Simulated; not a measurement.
# Os4S8, RPBE: a self-consistent calculation at fixed positions

Program: an electronic-structure code (development build), plane waves with its own PAW datasets. The cell matches entry 1538838 of the Crystallography Open Database, at 1.040 times its volume per atom.

## Input

Lengths are in Å, energies in eV and positions fractional. Keys for the starting density, mixing and convergence are left out.

```yaml
crystal:
  lattice:
    - [5.69302253, 0.0, 0.0]
    - [0.0, 5.69302253, 0.0]
    - [0.0, 0.0, 5.69302253]
  atoms:
    - { symbol: Os, position: [0.0, 0.0, 0.0] }
    - { symbol: Os, position: [0.5, 0.0, 0.5] }
    - { symbol: Os, position: [0.5, 0.5, 0.0] }
    - { symbol: Os, position: [0.0, 0.5, 0.5] }
    - { symbol: S, position: [0.375, 0.375, 0.375] }
    - { symbol: S, position: [0.125, 0.625, 0.875] }
    - { symbol: S, position: [0.875, 0.125, 0.625] }
    - { symbol: S, position: [0.625, 0.875, 0.125] }
    - { symbol: S, position: [0.625, 0.625, 0.625] }
    - { symbol: S, position: [0.875, 0.375, 0.125] }
    - { symbol: S, position: [0.125, 0.875, 0.375] }
    - { symbol: S, position: [0.375, 0.125, 0.875] }
kpoints:
  mp_grid: { grid: [3, 3, 3], shift: [0.5, 0.5, 0.5] }
magnetization:
  spin_polarized: false
scf:
  occupations: { method: fermi_dirac }
  lower_state_search: "off"
hamiltonian:
  pseudopotentials: { kind: paw }
  xc: rpbe
basis:
  ecutwfc: 420
```

## Result

- Free energy: -52838.3051 eV per cell, -4403.1921 eV per atom (its zero depends on the PAW datasets)
- Energy extrapolated to zero smearing: -52838.2807 eV per cell
- Valence electrons: 112
- k-points at the start of the run: 4
- Spin: not polarised

Electrons near each atom are the smooth valence density's integral over a sphere (radii in Å: Os 1.40, S 1.32). The spheres may overlap, only waves up to 11 Å⁻¹ are summed, and the values aren't ionic charges.

| Atom | Electrons |
|---|---|
| Os 1 | 15.19 |
| Os 2 | 15.19 |
| Os 3 | 15.19 |
| Os 4 | 15.19 |
| S 5 | 5.60 |
| S 6 | 5.60 |
| S 7 | 5.60 |
| S 8 | 5.60 |
| S 9 | 5.60 |
| S 10 | 5.60 |
| S 11 | 5.60 |
| S 12 | 5.60 |

Long-wave Fourier components of the smooth valence density, as its integral over the cell times exp(-iG·r), in electrons:

| h k l | d, Å | Re | Im |
|---|---|---|---|
| 1 1 1 | 3.287 | 31.3 | 0.00 |
| 1 1 -1 | 3.287 | 31.3 | 0.00 |
| 1 -1 1 | 3.287 | 31.3 | 0.00 |
| 1 -1 -1 | 3.287 | 31.3 | 0.00 |
| 0 0 2 | 2.846 | 34.4 | 0.00 |
| 0 2 0 | 2.846 | 34.4 | 0.00 |
| 2 0 0 | 2.846 | 34.4 | 0.00 |
| 0 2 1 | 2.546 | 10.2 | 0.00 |
| 0 2 -1 | 2.546 | -10.2 | 0.00 |
| 1 0 2 | 2.546 | 10.2 | 0.00 |
| 1 0 -2 | 2.546 | -10.2 | 0.00 |
| 2 1 0 | 2.546 | 10.2 | 0.00 |
| 2 -1 0 | 2.546 | -10.2 | 0.00 |
| 1 2 1 | 2.324 | -5.77 | 0.00 |

This state isn't known to be the ground state.
